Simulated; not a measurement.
# GaHGeCaLaB6, r2SCAN: a self-consistent calculation at fixed positions

Program: an electronic-structure code (development build), plane waves with its own PAW datasets. The cell is a stack of two films. It was generated, and needn't be a real material.

## Input

Lengths are in Å, energies in eV and positions fractional. Keys for the starting density, mixing and convergence are left out.

```yaml
crystal:
  lattice:
    - [4.256228, -0.058443, -0.004825]
    - [-0.063006, 4.578991, 0.014162]
    - [-0.00953, 0.025945, 8.377827]
  atoms:
    - { symbol: Ga, position: [0.903308, 0.744063, 0.081372] }
    - { symbol: H, position: [0.902272, 0.100302, 0.078012] }
    - { symbol: Ge, position: [0.90813, 0.593271, 0.397563] }
    - { symbol: Ca, position: [0.408295, 0.1679, 0.236331] }
    - { symbol: La, position: [0.548025, 0.015226, 0.837039] }
    - { symbol: B, position: [0.756033, 0.494506, 0.598245] }
    - { symbol: B, position: [0.043453, 0.203642, 0.59481] }
    - { symbol: B, position: [0.347703, 0.506751, 0.59511] }
    - { symbol: B, position: [0.048766, 0.80588, 0.602018] }
    - { symbol: B, position: [0.054653, 0.500637, 0.922963] }
    - { symbol: B, position: [0.052474, 0.505114, 0.73634] }
kpoints:
  mp_grid: { grid: [4, 4, 2], shift: [0.5, 0.5, 0.0] }
magnetization:
  spin_polarized: false
scf:
  occupations: { method: fermi_dirac }
  lower_state_search: "off"
hamiltonian:
  pseudopotentials: { kind: paw }
  xc: r2scan
basis:
  ecutwfc: 500
```

## Result

- Free energy: -17133.8709 eV per cell, -1557.6246 eV per atom (its zero depends on the PAW datasets)
- Energy extrapolated to zero smearing: -17133.8286 eV per cell
- Valence electrons: 67
- k-points at the start of the run: 16
- Spin: not polarised

Electrons near each atom are the smooth valence density's integral over a sphere (radii in Å: Ga 1.40, H 0.66, Ge 1.40, Ca 1.40, La 1.40, B 1.15). The spheres may overlap, only waves up to 11 Å⁻¹ are summed, and the values aren't ionic charges.

| Atom | Electrons |
|---|---|
| Ga 1 | 12.52 |
| H 2 | 0.66 |
| Ge 3 | 13.38 |
| Ca 4 | 8.36 |
| La 5 | 8.16 |
| B 6 | 3.55 |
| B 7 | 2.98 |
| B 8 | 3.10 |
| B 9 | 3.16 |
| B 10 | 3.05 |
| B 11 | 3.67 |

Long-wave Fourier components of the smooth valence density, as its integral over the cell times exp(-iG·r), in electrons:

| h k l | d, Å | Re | Im |
|---|---|---|---|
| 0 0 1 | 8.378 | -0.03 | -5.00 |
| 0 1 0 | 4.578 | -6.64 | 9.95 |
| 1 0 0 | 4.255 | 13.8 | 8.61 |
| 0 0 2 | 4.189 | 1.47 | -0.88 |
| 0 1 1 | 4.027 | 14.6 | 5.81 |
| 0 1 -1 | 4.007 | 8.55 | 0.33 |
| 1 0 -1 | 3.797 | -6.18 | 6.15 |
| 1 0 1 | 3.791 | -0.37 | -3.46 |
| 1 -1 0 | 3.160 | -3.81 | -20.7 |
| 0 1 2 | 3.100 | -5.08 | 7.02 |
| 0 1 -2 | 3.081 | -8.79 | 15.1 |
| 1 1 0 | 3.075 | -24.4 | 12.0 |
| 1 0 -2 | 2.988 | 14.7 | 9.14 |
| 1 0 2 | 2.982 | 10.8 | 4.43 |

This state isn't known to be the ground state.
